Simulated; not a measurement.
# B4Br6, PBE: a self-consistent calculation at fixed positions

Program: an electronic-structure code (development build), plane waves with its own PAW datasets. The cell is a known structure type with other elements put in, at an estimated volume. It was generated, and needn't be a real material.

## Input

Lengths are in Å, energies in eV and positions fractional. Keys for the starting density, mixing and convergence are left out.

```yaml
crystal:
  lattice:
    - [0.0, 3.710954, 0.0]
    - [7.461985, -1.855477, 0.0]
    - [1.693505, 0.0, -6.879163]
  atoms:
    - { symbol: B, position: [0.0905, 0.181, 0.2054] }
    - { symbol: B, position: [0.9095, 0.819, 0.7946] }
    - { symbol: B, position: [0.65866, 0.31732, 0.68598] }
    - { symbol: B, position: [0.34134, 0.68268, 0.31402] }
    - { symbol: Br, position: [0.1645, 0.329, 0.8902] }
    - { symbol: Br, position: [0.8355, 0.671, 0.1098] }
    - { symbol: Br, position: [0.1733, 0.3466, 0.4368] }
    - { symbol: Br, position: [0.8267, 0.6534, 0.5632] }
    - { symbol: Br, position: [0.4959, 0.9918, 0.7434] }
    - { symbol: Br, position: [0.5041, 0.0082, 0.2566] }
kpoints:
  mp_grid: { grid: [5, 3, 3], shift: [0.5, 0.0, 0.0] }
magnetization:
  spin_polarized: false
scf:
  occupations: { method: gaussian, width: 0.1832 }
  lower_state_search: "off"
hamiltonian:
  pseudopotentials: { kind: paw }
  xc: pbe
basis:
  ecutwfc: 420
```

## Result

- Free energy: -17311.7595 eV per cell, -1731.1759 eV per atom (its zero depends on the PAW datasets)
- Energy extrapolated to zero smearing: -17311.7360 eV per cell
- Valence electrons: 54
- k-points at the start of the run: 23
- Spin: not polarised

Electrons near each atom are the smooth valence density's integral over a sphere (radii in Å: B 1.15, Br 1.40). The spheres may overlap, only waves up to 11 Å⁻¹ are summed, and the values aren't ionic charges.

| Atom | Electrons |
|---|---|
| B 1 | 2.43 |
| B 2 | 2.43 |
| B 3 | 2.34 |
| B 4 | 2.34 |
| Br 5 | 6.12 |
| Br 6 | 6.12 |
| Br 7 | 6.12 |
| Br 8 | 6.12 |
| Br 9 | 6.14 |
| Br 10 | 6.14 |

Long-wave Fourier components of the smooth valence density, as its integral over the cell times exp(-iG·r), in electrons:

| h k l | d, Å | Re | Im |
|---|---|---|---|
| 0 1 0 | 7.246 | -0.54 | 0.00 |
| 0 0 1 | 6.879 | -2.84 | 0.00 |
| 0 1 1 | 5.718 | 4.45 | 0.00 |
| 0 1 -1 | 4.482 | 0.55 | 0.00 |
| 0 2 0 | 3.623 | -3.48 | 0.00 |
| 1 0 0 | 3.595 | 0.74 | 0.00 |
| 1 -1 0 | 3.595 | 0.74 | 0.00 |
| 0 2 1 | 3.577 | -7.17 | 0.00 |
| 0 1 2 | 3.442 | -3.78 | 0.00 |
| 0 0 2 | 3.440 | -5.24 | 0.00 |
| 1 0 1 | 3.267 | -0.83 | 0.00 |
| 1 -1 -1 | 3.267 | -0.83 | 0.00 |
| 1 0 -1 | 3.111 | 3.30 | 0.00 |
| 1 -1 1 | 3.111 | 3.30 | 0.00 |

This state isn't known to be the ground state.
